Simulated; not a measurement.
# KTlSe2, PBE: a self-consistent calculation at fixed positions

Program: an electronic-structure code (development build), plane waves with its own PAW datasets. The cell is a known structure type with other elements put in, then strained and with its atoms displaced. It was generated, and needn't be a real material.

## Input

Lengths are in Å, energies in eV and positions fractional. Keys for the starting density, mixing and convergence are left out.

```yaml
crystal:
  lattice:
    - [1.86342, 3.391717, -0.167701]
    - [-1.944478, 3.438516, -0.1323]
    - [-0.066139, -0.323602, 7.284703]
  atoms:
    - { symbol: K, position: [0.023182, 0.062782, 0.983793] }
    - { symbol: Tl, position: [0.963566, 0.09023, 0.529268] }
    - { symbol: Se, position: [0.330557, 0.4258, 0.267854] }
    - { symbol: Se, position: [0.634214, 0.652391, 0.747246] }
kpoints:
  mp_grid: { grid: [6, 5, 3], shift: [0.5, 0.5, 0.5] }
magnetization:
  spin_polarized: false
scf:
  occupations: { method: fermi_dirac }
  lower_state_search: "off"
hamiltonian:
  pseudopotentials: { kind: paw }
  xc: pbe
basis:
  ecutwfc: 420
```

## Result

- Free energy: -23920.4948 eV per cell, -5980.1237 eV per atom (its zero depends on the PAW datasets)
- Energy extrapolated to zero smearing: -23920.4889 eV per cell
- Valence electrons: 54
- k-points at the start of the run: 45
- Spin: not polarised

Electrons near each atom are the smooth valence density's integral over a sphere (radii in Å: K 1.40, Tl 1.40, Se 1.40). The spheres may overlap, only waves up to 11 Å⁻¹ are summed, and the values aren't ionic charges.

| Atom | Electrons |
|---|---|
| K 1 | 8.07 |
| Tl 2 | 11.34 |
| Se 3 | 14.99 |
| Se 4 | 15.25 |

Long-wave Fourier components of the smooth valence density, as its integral over the cell times exp(-iG·r), in electrons:

| h k l | d, Å | Re | Im |
|---|---|---|---|
| 0 0 1 | 7.262 | -5.28 | 2.91 |
| 0 0 2 | 3.631 | -10.8 | 0.57 |
| 1 1 0 | 3.404 | 9.98 | -5.20 |
| 0 1 0 | 3.359 | -5.61 | -1.91 |
| 1 0 0 | 3.287 | -0.56 | -0.55 |
| 1 1 -1 | 3.193 | -25.2 | -0.16 |
| 0 1 -1 | 3.079 | 13.3 | -2.87 |
| 1 0 -1 | 3.064 | 17.2 | -1.10 |
| 0 1 1 | 3.019 | -12.9 | 7.06 |
| 1 1 1 | 2.983 | 20.0 | -2.65 |
| 1 0 1 | 2.929 | -18.4 | -1.56 |
| 1 1 -2 | 2.601 | 13.4 | -2.91 |
| 1 0 -2 | 2.513 | 17.4 | 3.50 |
| 0 1 -2 | 2.498 | 21.4 | -5.34 |

This state isn't known to be the ground state.
